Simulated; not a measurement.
# Cs2InBiF6, revPBE with spin-orbit coupling: a self-consistent calculation at fixed positions

Program: an electronic-structure code (development build), plane waves with its own PAW datasets. The cell is a known structure type with other elements put in, then strained and with its atoms displaced. It was generated, and needn't be a real material.

## Input

Lengths are in Å, energies in eV and positions fractional. Keys for the starting density, mixing and convergence are left out.

```yaml
crystal:
  lattice:
    - [-0.208292, 4.623372, 4.583408]
    - [4.601545, -0.123677, 4.498793]
    - [4.55279, 4.490003, -0.074923]
  atoms:
    - { symbol: Cs, position: [0.263344, 0.237241, 0.248354] }
    - { symbol: Cs, position: [0.741104, 0.759788, 0.759254] }
    - { symbol: In, position: [0.004333, 0.986356, 0.98699] }
    - { symbol: Bi, position: [0.497631, 0.489266, 0.503576] }
    - { symbol: F, position: [0.766321, 0.220998, 0.234381] }
    - { symbol: F, position: [0.219826, 0.777391, 0.237258] }
    - { symbol: F, position: [0.225033, 0.758545, 0.776244] }
    - { symbol: F, position: [0.766019, 0.23659, 0.762286] }
    - { symbol: F, position: [0.229421, 0.244397, 0.772131] }
    - { symbol: F, position: [0.776111, 0.761642, 0.223064] }
kpoints:
  mp_grid: { grid: [3, 4, 4], shift: [0.5, 0.5, 0.0] }
magnetization:
  noncollinear: true
  spin_orbit: true
scf:
  occupations: { method: fermi_dirac }
hamiltonian:
  pseudopotentials: { kind: paw_fr }
  xc: revpbe
basis:
  ecutwfc: 420
```

## Result

- Free energy: -34283.7512 eV per cell, -3428.3751 eV per atom (its zero depends on the PAW datasets)
- Energy extrapolated to zero smearing: -34283.7468 eV per cell
- Valence electrons: 88
- k-points at the start of the run: 24
- Spin: spinor wavefunctions, with every site's spin moment under 0.01 μB

Electrons near each atom are the smooth valence density's integral over a sphere (radii in Å: Cs 1.40, In 1.40, Bi 1.40, F 0.96). The spheres may overlap, only waves up to 11 Å⁻¹ are summed, and the values aren't ionic charges.

| Atom | Electrons |
|---|---|
| Cs 1 | 6.72 |
| Cs 2 | 6.72 |
| In 3 | 11.57 |
| Bi 4 | 12.78 |
| F 5 | 6.68 |
| F 6 | 6.70 |
| F 7 | 6.71 |
| F 8 | 6.70 |
| F 9 | 6.70 |
| F 10 | 6.71 |

Long-wave Fourier components of the smooth valence density, as its integral over the cell times exp(-iG·r), in electrons:

| h k l | d, Å | Re | Im |
|---|---|---|---|
| 1 0 0 | 5.503 | 3.24 | -0.33 |
| 0 1 0 | 5.371 | 3.39 | 0.10 |
| 0 0 1 | 5.298 | 3.77 | 1.01 |
| 1 1 1 | 5.185 | 1.57 | 0.79 |
| 0 1 1 | 4.674 | 23.1 | 1.30 |
| 1 0 1 | 4.613 | 23.2 | 0.18 |
| 1 1 0 | 4.577 | 23.0 | 3.14 |
| 1 -1 0 | 3.378 | 13.5 | -2.11 |
| 1 0 -1 | 3.328 | 13.4 | -0.31 |
| 2 1 1 | 3.250 | 12.5 | 2.14 |
| 0 1 -1 | 3.248 | 12.5 | 3.03 |
| 1 2 1 | 3.215 | 12.0 | 1.32 |
| 1 1 2 | 3.196 | 11.9 | 1.32 |
| 1 -1 -1 | 2.882 | 1.17 | -1.03 |

This state isn't known to be the ground state.
